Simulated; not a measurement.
# Au2F12Ca, PBE: a self-consistent calculation at fixed positions

Program: an electronic-structure code (development build), plane waves with its own PAW datasets. The cell is strained, with displaced atoms. It was generated, and needn't be a real material.

## Input

Lengths are in Å, energies in eV and positions fractional. Keys for the starting density, mixing and convergence are left out.

```yaml
crystal:
  lattice:
    - [4.84648, 0.018858, 0.011666]
    - [0.018858, 5.065555, -0.073967]
    - [0.019589, -0.124208, 8.70612]
  atoms:
    - { symbol: Au, position: [0.003236, 0.49526, 0.277198] }
    - { symbol: Au, position: [0.493842, 0.004753, 0.722859] }
    - { symbol: F, position: [0.268564, 0.762534, 0.278444] }
    - { symbol: F, position: [0.765026, 0.736195, 0.722827] }
    - { symbol: F, position: [0.735619, 0.237078, 0.275201] }
    - { symbol: F, position: [0.234393, 0.262138, 0.720922] }
    - { symbol: F, position: [0.002785, 0.498452, 0.056793] }
    - { symbol: F, position: [0.495658, 0.997362, 0.945848] }
    - { symbol: F, position: [0.000353, 0.500207, 0.503122] }
    - { symbol: F, position: [0.498633, 0.998172, 0.499377] }
    - { symbol: Ca, position: [0.994593, 0.991064, 0.003108] }
    - { symbol: F, position: [0.262183, 0.234351, 0.278404] }
    - { symbol: F, position: [0.229855, 0.730816, 0.723622] }
    - { symbol: F, position: [0.740609, 0.767884, 0.275659] }
    - { symbol: F, position: [0.763565, 0.268897, 0.719547] }
kpoints:
  mp_grid: { grid: [4, 4, 2], shift: [0.5, 0.0, 0.0] }
magnetization:
  spin_polarized: false
scf:
  occupations: { method: fermi_dirac }
  lower_state_search: "off"
hamiltonian:
  pseudopotentials: { kind: paw }
  xc: pbe
basis:
  ecutwfc: 420
```

## Result

- Free energy: -37801.7920 eV per cell, -2520.1195 eV per atom (its zero depends on the PAW datasets)
- Energy extrapolated to zero smearing: -37801.7907 eV per cell
- Valence electrons: 132
- k-points at the start of the run: 16
- Spin: not polarised

Electrons near each atom are the smooth valence density's integral over a sphere (radii in Å: Au 1.40, F 0.96, Ca 1.40). The spheres may overlap, only waves up to 11 Å⁻¹ are summed, and the values aren't ionic charges.

| Atom | Electrons |
|---|---|
| Au 1 | 19.12 |
| Au 2 | 19.03 |
| F 3 | 6.70 |
| F 4 | 6.70 |
| F 5 | 6.72 |
| F 6 | 6.75 |
| F 7 | 6.72 |
| F 8 | 6.72 |
| F 9 | 6.58 |
| F 10 | 6.59 |
| Ca 11 | 8.17 |
| F 12 | 6.75 |
| F 13 | 6.68 |
| F 14 | 6.71 |
| F 15 | 6.69 |

Long-wave Fourier components of the smooth valence density, as its integral over the cell times exp(-iG·r), in electrons:

| h k l | d, Å | Re | Im |
|---|---|---|---|
| 0 0 1 | 8.703 | -7.55 | -0.20 |
| 0 1 0 | 5.064 | 7.22 | -0.34 |
| 1 0 0 | 4.846 | 7.70 | -0.92 |
| 0 1 -1 | 4.433 | 7.18 | -27.1 |
| 0 0 2 | 4.352 | -45.0 | -1.01 |
| 0 1 1 | 4.323 | 6.90 | 28.2 |
| 1 0 1 | 4.243 | 7.04 | -27.4 |
| 1 0 -1 | 4.226 | 6.38 | 28.0 |
| 1 1 0 | 3.515 | -42.9 | 0.23 |
| 1 -1 0 | 3.488 | -42.5 | -0.37 |
| 0 1 -2 | 3.349 | 6.77 | 0.39 |
| 1 1 -1 | 3.278 | 10.6 | 0.72 |
| 1 -1 1 | 3.264 | 12.5 | -0.10 |
| 0 1 2 | 3.254 | 5.61 | 1.62 |

This state isn't known to be the ground state.
